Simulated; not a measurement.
# NaScTe2, a composed functional: a self-consistent calculation at fixed positions

Program: an electronic-structure code (development build), plane waves with its own PAW datasets. The cell is a known structure type with other elements put in, at an estimated volume, with no exact symmetry. It was generated, and needn't be a real material.

## Input

Lengths are in Å, energies in eV and positions fractional. Keys for the starting density, mixing and convergence are left out.

```yaml
crystal:
  lattice:
    - [4.1577358, -0.00843429, -0.03191761]
    - [-2.08617226, 3.60925654, -0.02448156]
    - [-2.13809291, 1.1228113, 7.46859636]
  atoms:
    - { symbol: Na, position: [0.981514, 0.950563, 0.044627] }
    - { symbol: Sc, position: [0.558245, 0.526083, 0.484468] }
    - { symbol: Te, position: [0.219059, 0.748636, 0.738504] }
    - { symbol: Te, position: [0.760965, 0.246339, 0.252526] }
kpoints:
  mp_grid: { grid: [5, 5, 3], shift: [0.0, 0.0, 0.0] }
magnetization:
  spin_polarized: false
scf:
  occupations: { method: fermi_dirac }
  lower_state_search: "off"
hamiltonian:
  pseudopotentials: { kind: paw }
  xc: { exchange: r2scan, correlation: pbesol }
basis:
  ecutwfc: 500
```

## Result

- Free energy: -17648.6690 eV per cell, -4412.1672 eV per atom (its zero depends on the PAW datasets)
- Energy extrapolated to zero smearing: -17648.6684 eV per cell
- Valence electrons: 52
- k-points at the start of the run: 38
- Spin: not polarised

Electrons near each atom are the smooth valence density's integral over a sphere (radii in Å: Na 1.40, Sc 1.40, Te 1.40). The spheres may overlap, only waves up to 11 Å⁻¹ are summed, and the values aren't ionic charges.

| Atom | Electrons |
|---|---|
| Na 1 | 8.34 |
| Sc 2 | 9.31 |
| Te 3 | 14.20 |
| Te 4 | 14.33 |

Long-wave Fourier components of the smooth valence density, as its integral over the cell times exp(-iG·r), in electrons:

| h k l | d, Å | Re | Im |
|---|---|---|---|
| 0 0 1 | 7.464 | -2.92 | -3.25 |
| 0 0 2 | 3.732 | -9.06 | -3.71 |
| 0 1 0 | 3.571 | -0.11 | 3.31 |
| 1 -1 -1 | 3.563 | -1.78 | 2.65 |
| 1 0 0 | 3.536 | 3.28 | 3.56 |
| 1 0 -1 | 3.447 | -8.45 | -1.14 |
| 1 -1 0 | 3.432 | -7.25 | -3.75 |
| 0 1 1 | 3.409 | -7.13 | -1.19 |
| 0 1 -1 | 3.062 | 30.8 | 1.86 |
| 1 -1 -2 | 3.036 | 31.0 | -0.23 |
| 1 0 1 | 2.992 | 30.9 | -1.04 |
| 1 0 -2 | 2.837 | -0.72 | 7.28 |
| 1 -1 1 | 2.807 | 3.16 | -2.05 |
| 0 1 2 | 2.778 | 1.87 | -1.63 |

This state isn't known to be the ground state.
